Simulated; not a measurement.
# MoSr2O6Ni, PBE +U: a self-consistent calculation at fixed positions

Program: an electronic-structure code (development build), plane waves with its own PAW datasets. The cell is a known structure type with other elements put in, then strained and with its atoms displaced. It was generated, and needn't be a real material.

## Input

Lengths are in Å, energies in eV and positions fractional. Keys for the starting density, mixing and convergence are left out.

```yaml
crystal:
  lattice:
    - [-0.125935, 4.082487, 4.078279]
    - [3.878676, 0.092403, 3.859942]
    - [3.865943, 3.851417, 0.105135]
  atoms:
    - { symbol: Mo, position: [0.988722, 0.995122, 0.034492], spin: 2.0 }
    - { symbol: Sr, position: [0.233897, 0.198491, 0.312154] }
    - { symbol: Sr, position: [0.740489, 0.75116, 0.760204] }
    - { symbol: O, position: [0.740662, 0.274812, 0.248216] }
    - { symbol: O, position: [0.231573, 0.736882, 0.268933] }
    - { symbol: O, position: [0.255117, 0.767257, 0.745614] }
    - { symbol: O, position: [0.714655, 0.261659, 0.775027] }
    - { symbol: O, position: [0.238411, 0.270767, 0.775127] }
    - { symbol: O, position: [0.745432, 0.760237, 0.216495] }
    - { symbol: Ni, position: [0.46267, 0.521939, 0.545442], spin: 2.0 }
kpoints:
  mp_grid: { grid: [4, 4, 4], shift: [0.5, 0.0, 0.5] }
magnetization:
  spin_polarized: true
  magnetic_field: 12.38
scf:
  occupations: { method: fermi_dirac, width: 0.1269 }
hamiltonian:
  pseudopotentials: { kind: paw }
  xc: pbe
  hubbard:
    projectors: atomic
    sites:
      - { species: Mo, l: d, u_eff: 1.57 }
      - { species: Ni, l: d, u_eff: 4.1 }
basis:
  ecutwfc: 420
```

## Result

- Free energy: -21291.0401 eV per cell, -2129.1040 eV per atom (its zero depends on the PAW datasets)
- Energy extrapolated to zero smearing: -21291.0323 eV per cell
- Valence electrons: 88
- k-points at the start of the run: 32
- Spin: collinear
- Total spin moment of the cell: about 2.0 μB

Electrons near each atom are the smooth valence density's integral over a sphere (radii in Å: Mo 1.40, Sr 1.40, O 0.95, Ni 1.38). The spheres may overlap, only waves up to 11 Å⁻¹ are summed, and the values aren't ionic charges. The spin moments are the program's own, from other spheres that don't overlap.

| Atom | Electrons | Spin moment, μB |
|---|---|---|
| Mo 1 | 13.37 | 0.09 |
| Sr 2 | 8.12 | 0.00 |
| Sr 3 | 8.05 | 0.00 |
| O 4 | 5.67 | 0.03 |
| O 5 | 5.73 | 0.03 |
| O 6 | 5.80 | 0.04 |
| O 7 | 5.69 | 0.06 |
| O 8 | 5.70 | 0.05 |
| O 9 | 5.70 | 0.02 |
| Ni 10 | 18.65 | 1.47 |

Long-wave Fourier components of the smooth valence density, as its integral over the cell times exp(-iG·r), in electrons:

| h k l | d, Å | Re | Im |
|---|---|---|---|
| 1 0 0 | 4.752 | -5.35 | -2.96 |
| 1 1 1 | 4.555 | -6.87 | 1.86 |
| 0 1 0 | 4.412 | -4.47 | 2.72 |
| 0 0 1 | 4.393 | -4.97 | 2.81 |
| 0 1 1 | 3.932 | 20.6 | -7.97 |
| 1 0 1 | 3.909 | 22.4 | 0.43 |
| 1 1 0 | 3.905 | 22.6 | 0.57 |
| 2 1 1 | 2.883 | 20.7 | -1.72 |
| 1 -1 0 | 2.820 | 19.2 | 2.97 |
| 1 0 -1 | 2.809 | 17.2 | 13.5 |
| 1 2 1 | 2.735 | 18.9 | -0.09 |
| 1 1 2 | 2.727 | 16.8 | -8.26 |
| 0 1 -1 | 2.656 | 17.7 | 4.88 |
| 2 0 1 | 2.442 | -6.15 | -2.85 |

This state isn't known to be the ground state.
